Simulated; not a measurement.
# Zn6Au3La2, PBE: a self-consistent calculation at fixed positions

Program: an electronic-structure code (development build), plane waves with its own PAW datasets. The cell is a known structure type with other elements put in, then strained and with its atoms displaced. It was generated, and needn't be a real material.

## Input

Lengths are in Å, energies in eV and positions fractional. Keys for the starting density, mixing and convergence are left out.

```yaml
crystal:
  lattice:
    - [8.063687, -0.122398, 0.059363]
    - [-4.137843, 6.915316, 0.014254]
    - [0.031955, 0.027309, 4.087909]
  atoms:
    - { symbol: Zn, position: [0.179056, 0.99849, 0.011333] }
    - { symbol: Zn, position: [0.804913, 0.814437, 0.012853] }
    - { symbol: Zn, position: [0.980542, 0.185671, 0.001295] }
    - { symbol: Au, position: [0.371276, 0.990269, 0.491211] }
    - { symbol: Au, position: [0.63707, 0.612677, 0.519709] }
    - { symbol: Au, position: [0.984728, 0.369196, 0.520813] }
    - { symbol: La, position: [0.34947, 0.683337, 0.9995] }
    - { symbol: La, position: [0.680546, 0.334917, 0.000671] }
    - { symbol: Zn, position: [0.700607, 0.993212, 0.505443] }
    - { symbol: Zn, position: [0.283335, 0.293363, 0.530863] }
    - { symbol: Zn, position: [0.020688, 0.725261, 0.527165] }
kpoints:
  mp_grid: { grid: [3, 3, 5], shift: [0.5, 0.5, 0.0] }
magnetization:
  spin_polarized: false
scf:
  occupations: { method: fermi_dirac }
  lower_state_search: "off"
hamiltonian:
  pseudopotentials: { kind: paw }
  xc: pbe
basis:
  ecutwfc: 420
```

## Result

- Free energy: -71866.9307 eV per cell, -6533.3573 eV per atom (its zero depends on the PAW datasets)
- Energy extrapolated to zero smearing: -71866.8146 eV per cell
- Valence electrons: 151
- k-points at the start of the run: 23
- Spin: not polarised

Electrons near each atom are the smooth valence density's integral over a sphere (radii in Å: Zn 1.40, Au 1.40, La 1.40). The spheres may overlap, only waves up to 11 Å⁻¹ are summed, and the values aren't ionic charges.

| Atom | Electrons |
|---|---|
| Zn 1 | 11.35 |
| Zn 2 | 11.44 |
| Zn 3 | 11.43 |
| Au 4 | 18.03 |
| Au 5 | 17.99 |
| Au 6 | 18.02 |
| La 7 | 8.15 |
| La 8 | 8.19 |
| Zn 9 | 11.23 |
| Zn 10 | 11.11 |
| Zn 11 | 11.25 |

Long-wave Fourier components of the smooth valence density, as its integral over the cell times exp(-iG·r), in electrons:

| h k l | d, Å | Re | Im |
|---|---|---|---|
| 1 -1 0 | 7.043 | 5.90 | -0.56 |
| 1 0 0 | 6.856 | 10.0 | 3.17 |
| 0 1 0 | 6.851 | 10.5 | 0.94 |
| 0 0 1 | 4.087 | -30.8 | 5.19 |
| 2 -1 0 | 4.030 | -22.5 | 21.2 |
| 1 -2 0 | 4.027 | -24.4 | -19.4 |
| 1 1 0 | 3.922 | -16.3 | -25.4 |
| 1 -1 1 | 3.545 | 11.8 | 3.92 |
| 1 0 1 | 3.542 | 11.2 | 3.17 |
| 0 1 1 | 3.531 | 13.1 | -4.64 |
| 1 -1 -1 | 3.525 | 13.5 | 1.75 |
| 2 -2 0 | 3.521 | 0.04 | -3.23 |
| 0 1 -1 | 3.490 | 11.1 | 4.43 |
| 1 0 -1 | 3.480 | 11.5 | -0.12 |

This state isn't known to be the ground state.
